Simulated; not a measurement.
# O4H2Cr2, r2SCAN: a self-consistent calculation at fixed positions

Program: an electronic-structure code (development build), plane waves with its own PAW datasets. The cell is strained, with displaced atoms. It was generated, and needn't be a real material. It carries a charge of +1 e.

## Input

Lengths are in Å, energies in eV and positions fractional. Keys for the starting density, mixing and convergence are left out.

```yaml
crystal:
  lattice:
    - [4.869624, 0.085806, 0.133177]
    - [0.076279, 4.362626, 0.054996]
    - [0.080978, 0.037616, 3.026741]
  atoms:
    - { symbol: O, position: [0.629067, 0.969971, 0.022885] }
    - { symbol: O, position: [0.118403, 0.007447, 0.48953] }
    - { symbol: H, position: [0.506447, 0.167475, 0.995126] }
    - { symbol: H, position: [0.987954, 0.826437, 0.502691] }
    - { symbol: Cr, position: [0.998682, 0.254359, 0.992264] }
    - { symbol: Cr, position: [0.502976, 0.737925, 0.487425] }
    - { symbol: O, position: [0.314875, 0.499427, 0.99127] }
    - { symbol: O, position: [0.797693, 0.504587, 0.495544] }
kpoints:
  mp_grid: { grid: [4, 4, 6], shift: [0.0, 0.5, 0.5] }
magnetization:
  spin_polarized: false
scf:
  occupations: { method: fermi_dirac }
  lower_state_search: "off"
hamiltonian:
  pseudopotentials: { kind: paw }
  xc: r2scan
total_charge: 1
basis:
  ecutwfc: 500
```

## Result

- Free energy: -9081.9355 eV per cell, -1135.2419 eV per atom (its zero depends on the PAW datasets)
- Energy extrapolated to zero smearing: -9081.7912 eV per cell
- Valence electrons: 53
- k-points at the start of the run: 48
- Spin: not polarised

Electrons near each atom are the smooth valence density's integral over a sphere (radii in Å: O 0.95, H 0.66, Cr 1.40). The spheres may overlap, only waves up to 11 Å⁻¹ are summed, and the values aren't ionic charges.

| Atom | Electrons |
|---|---|
| O 1 | 5.87 |
| O 2 | 5.86 |
| H 3 | 0.89 |
| H 4 | 0.90 |
| Cr 5 | 13.73 |
| Cr 6 | 14.33 |
| O 7 | 5.62 |
| O 8 | 5.69 |

Long-wave Fourier components of the smooth valence density, as the integral over the cell of the density times exp(-iG·r), in electrons:

| h k l | d, Å | Re | Im |
|---|---|---|---|
| 1 0 0 | 4.862 | -0.29 | 0.83 |
| 0 1 0 | 4.360 | -0.64 | 0.85 |
| 1 1 0 | 3.302 | 0.16 | -19.1 |
| 1 -1 0 | 3.192 | 2.25 | 18.8 |
| 0 0 1 | 3.023 | 0.00 | -1.09 |
| 1 0 1 | 2.631 | 7.95 | -0.89 |
| 0 1 1 | 2.512 | 1.45 | -17.0 |
| 1 0 -1 | 2.508 | 6.62 | -3.08 |
| 0 1 -1 | 2.457 | -0.79 | -14.9 |
| 2 0 0 | 2.431 | 11.0 | -2.93 |
| 1 1 1 | 2.292 | -4.18 | 11.5 |
| 1 -1 1 | 2.215 | -3.36 | 11.6 |
| 0 2 0 | 2.180 | -1.36 | 0.05 |
| 1 -1 -1 | 2.176 | -3.77 | 11.1 |

This state isn't known to be the ground state. Spin polarisation was switched off, and a magnetic state may lie much lower.
